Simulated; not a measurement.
# Li2Mn2O4, PBE: a self-consistent calculation at fixed positions

Program: an electronic-structure code (development build), plane waves with its own PAW datasets. The cell is a known structure type with other elements put in, at an estimated volume. It was generated, and needn't be a real material.

## Input

Lengths are in Å, energies in eV and positions fractional. Keys for the starting density, mixing and convergence are left out.

```yaml
crystal:
  lattice:
    - [0.0, 5.02779448, 0.0]
    - [-1.45140072, 0.83796541, 4.82904264]
    - [1.45140072, 0.83796541, 4.82904264]
  atoms:
    - { symbol: Li, position: [0.25, 0.25, 0.25] }
    - { symbol: Li, position: [0.75, 0.75, 0.75] }
    - { symbol: Mn, position: [0.0, 0.0, 0.0] }
    - { symbol: Mn, position: [0.5, 0.5, 0.5] }
    - { symbol: O, position: [0.3704, 0.8888, 0.8888] }
    - { symbol: O, position: [0.8704, 0.3888, 0.3888] }
    - { symbol: O, position: [0.1296, 0.6112, 0.6112] }
    - { symbol: O, position: [0.6296, 0.1112, 0.1112] }
kpoints:
  mp_grid: { grid: [4, 6, 6], shift: [0.0, 0.0, 0.0] }
magnetization:
  spin_polarized: false
scf:
  occupations: { method: tetrahedron }
hamiltonian:
  pseudopotentials: { kind: paw }
  xc: pbe
basis:
  ecutwfc: 420
```

## Result

- Free energy: -10479.7032 eV per cell, -1309.9629 eV per atom (its zero depends on the PAW datasets)
- Valence electrons: 60
- k-points at the start of the run: 47
- Spin: not polarised

Electrons near each atom are the smooth valence density's integral over a sphere (radii in Å: Li 1.40, Mn 1.40, O 0.95). The spheres may overlap, only waves up to 11 Å⁻¹ are summed, and the values aren't ionic charges.

| Atom | Electrons |
|---|---|
| Li 1 | 3.21 |
| Li 2 | 3.21 |
| Mn 3 | 15.35 |
| Mn 4 | 15.35 |
| O 5 | 5.70 |
| O 6 | 5.70 |
| O 7 | 5.70 |
| O 8 | 5.70 |

Long-wave Fourier components of the smooth valence density, as its integral over the cell times exp(-iG·r), in electrons:

| h k l | d, Å | Re | Im |
|---|---|---|---|
| 0 1 1 | 4.829 | 24.4 | 0.00 |
| 1 0 1 | 2.477 | 13.9 | 0.00 |
| 1 1 0 | 2.477 | 13.9 | 0.00 |
| 2 0 0 | 2.477 | 13.9 | 0.00 |
| 0 2 2 | 2.414 | 6.91 | 0.00 |
| 1 0 -1 | 2.375 | 6.15 | 0.00 |
| 1 -1 0 | 2.375 | 6.15 | 0.00 |
| 2 1 1 | 2.375 | 6.15 | 0.00 |
| 1 1 2 | 2.065 | 30.7 | 0.00 |
| 1 2 1 | 2.065 | 30.7 | 0.00 |
| 2 -1 -1 | 2.065 | 30.7 | 0.00 |
| 1 -1 -2 | 1.899 | 8.21 | 0.00 |
| 1 -2 -1 | 1.899 | 8.21 | 0.00 |
| 2 2 2 | 1.899 | 8.21 | 0.00 |

This state isn't known to be the ground state.
